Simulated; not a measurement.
# SnLi8O6, a composed functional: a self-consistent calculation at fixed positions

Program: an electronic-structure code (development build), plane waves with its own PAW datasets. The cell matches entry 1528146 of the Crystallography Open Database, at 1.000 times its volume per atom.

## Input

Lengths are in Å, energies in eV and positions fractional. Keys for the starting density, mixing and convergence are left out.

```yaml
crystal:
  lattice:
    - [2.731586, 4.731243, 0.0]
    - [-2.731586, 4.731243, 0.0]
    - [0.0, -3.154162, 5.088229]
  atoms:
    - { symbol: Sn, position: [0.0, 0.0, 0.0] }
    - { symbol: Li, position: [0.44, 0.11, 0.33] }
    - { symbol: Li, position: [0.78, 0.44, 0.33] }
    - { symbol: Li, position: [0.11, 0.78, 0.33] }
    - { symbol: Li, position: [0.56, 0.89, 0.67] }
    - { symbol: Li, position: [0.22, 0.56, 0.67] }
    - { symbol: Li, position: [0.89, 0.22, 0.67] }
    - { symbol: Li, position: [0.33, 0.33, 0.99] }
    - { symbol: Li, position: [0.67, 0.67, 0.01] }
    - { symbol: O, position: [0.393, 0.773, 0.249] }
    - { symbol: O, position: [0.083, 0.393, 0.249] }
    - { symbol: O, position: [0.773, 0.083, 0.249] }
    - { symbol: O, position: [0.607, 0.227, 0.751] }
    - { symbol: O, position: [0.917, 0.607, 0.751] }
    - { symbol: O, position: [0.227, 0.917, 0.751] }
kpoints:
  mp_grid: { grid: [4, 4, 4], shift: [0.0, 0.0, 0.0] }
magnetization:
  spin_polarized: false
scf:
  occupations: { method: methfessel_paxton, width: 0.0306 }
  lower_state_search: "off"
hamiltonian:
  pseudopotentials: { kind: paw }
  xc: { exchange: r2scan, correlation: pbesol }
basis:
  ecutwfc: 500
```

## Result

- Free energy: -11125.7732 eV per cell, -741.7182 eV per atom (its zero depends on the PAW datasets)
- Energy extrapolated to zero smearing: -11125.7732 eV per cell
- Valence electrons: 74
- k-points at the start of the run: 14
- Spin: not polarised

Electrons near each atom are the smooth valence density's integral over a sphere (radii in Å: Sn 1.40, Li 1.40, O 0.95). The spheres may overlap, only waves up to 11 Å⁻¹ are summed, and the values aren't ionic charges.

| Atom | Electrons |
|---|---|
| Sn 1 | 12.67 |
| Li 2 | 4.35 |
| Li 3 | 4.35 |
| Li 4 | 4.35 |
| Li 5 | 4.35 |
| Li 6 | 4.35 |
| Li 7 | 4.35 |
| Li 8 | 2.95 |
| Li 9 | 2.95 |
| O 10 | 5.78 |
| O 11 | 5.78 |
| O 12 | 5.78 |
| O 13 | 5.78 |
| O 14 | 5.78 |
| O 15 | 5.78 |

Long-wave Fourier components of the smooth valence density, as its integral over the cell times exp(-iG·r), in electrons:

| h k l | d, Å | Re | Im |
|---|---|---|---|
| 0 0 1 | 5.088 | 9.03 | 0.00 |
| 0 1 0 | 4.519 | 10.9 | 0.00 |
| 1 0 0 | 4.519 | 10.9 | 0.00 |
| 1 1 -1 | 4.519 | 10.9 | 0.00 |
| 0 1 -1 | 4.021 | 8.94 | 0.00 |
| 1 0 -1 | 4.021 | 8.94 | 0.00 |
| 1 1 0 | 4.021 | 8.94 | 0.00 |
| 0 1 1 | 2.970 | 5.02 | 0.00 |
| 1 0 1 | 2.970 | 5.02 | 0.00 |
| 1 1 -2 | 2.970 | 5.02 | 0.00 |
| 1 2 -1 | 2.732 | -7.07 | 0.00 |
| 1 -1 0 | 2.732 | -7.07 | 0.00 |
| 2 1 -1 | 2.732 | -7.07 | 0.00 |
| 1 1 1 | 2.565 | 2.99 | 0.00 |

This state isn't known to be the ground state.
